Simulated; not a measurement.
# Na2Al2H8, r2SCAN: a self-consistent calculation at fixed positions

Program: an electronic-structure code (development build), plane waves with its own PAW datasets. The cell matches entry 1533929 of the Crystallography Open Database, at 0.972 times its volume per atom.

## Input

Lengths are in Å, energies in eV and positions fractional. Keys for the starting density, mixing and convergence are left out.

```yaml
crystal:
  lattice:
    - [-2.39233057, 2.39233057, 5.23043703]
    - [2.39233057, -2.39233057, 5.23043703]
    - [2.39233057, 2.39233057, -5.23043703]
  atoms:
    - { symbol: Na, position: [0.375, 0.125, 0.25] }
    - { symbol: Na, position: [0.625, 0.875, 0.75] }
    - { symbol: Al, position: [0.875, 0.625, 0.25] }
    - { symbol: Al, position: [0.125, 0.375, 0.75] }
    - { symbol: H, position: [0.6367, 0.3026, 0.8593] }
    - { symbol: H, position: [0.8026, 0.4433, 0.6659] }
    - { symbol: H, position: [0.9433, 0.7774, 0.6407] }
    - { symbol: H, position: [0.2774, 0.1367, 0.8341] }
    - { symbol: H, position: [0.3633, 0.6974, 0.1407] }
    - { symbol: H, position: [0.1974, 0.5567, 0.3341] }
    - { symbol: H, position: [0.0567, 0.2226, 0.3593] }
    - { symbol: H, position: [0.7226, 0.8633, 0.1659] }
kpoints:
  mp_grid: { grid: [4, 4, 5], shift: [0.5, 0.5, 0.0] }
magnetization:
  spin_polarized: false
scf:
  occupations: { method: fermi_dirac }
  lower_state_search: "off"
hamiltonian:
  pseudopotentials: { kind: paw }
  xc: r2scan
basis:
  ecutwfc: 500
```

## Result

- Free energy: -4187.9596 eV per cell, -348.9966 eV per atom (its zero depends on the PAW datasets)
- Energy extrapolated to zero smearing: -4187.9596 eV per cell
- Valence electrons: 32
- k-points at the start of the run: 40
- Spin: not polarised

Electrons near each atom are the smooth valence density's integral over a sphere (radii in Å: Na 1.40, Al 1.40, H 0.66). The spheres may overlap, only waves up to 11 Å⁻¹ are summed, and the values aren't ionic charges.

| Atom | Electrons |
|---|---|
| Na 1 | 8.31 |
| Na 2 | 8.31 |
| Al 3 | 2.52 |
| Al 4 | 2.52 |
| H 5 | 0.73 |
| H 6 | 0.73 |
| H 7 | 0.73 |
| H 8 | 0.73 |
| H 9 | 0.73 |
| H 10 | 0.73 |
| H 11 | 0.73 |
| H 12 | 0.73 |

Long-wave Fourier components of the smooth valence density, as its integral over the cell times exp(-iG·r), in electrons:

| h k l | d, Å | Re | Im |
|---|---|---|---|
| 0 1 0 | 4.351 | 7.99 | 0.00 |
| 0 1 -1 | 4.351 | 7.99 | 0.00 |
| 1 0 0 | 4.351 | -7.99 | 0.00 |
| 1 0 -1 | 4.351 | 7.99 | 0.00 |
| 0 2 -1 | 2.841 | 13.9 | 0.00 |
| 1 1 0 | 2.841 | -13.9 | 0.00 |
| 2 0 -1 | 2.841 | -13.9 | 0.00 |
| 1 1 -2 | 2.841 | 13.9 | 0.00 |
| 1 2 -2 | 2.818 | 7.66 | 0.00 |
| 1 2 -1 | 2.818 | -7.66 | 0.00 |
| 2 1 -2 | 2.818 | -7.66 | 0.00 |
| 2 1 -1 | 2.818 | -7.66 | 0.00 |
| 2 2 -2 | 2.615 | -10.1 | 0.00 |
| 1 -1 -1 | 2.392 | 8.76 | 0.00 |

This state isn't known to be the ground state.
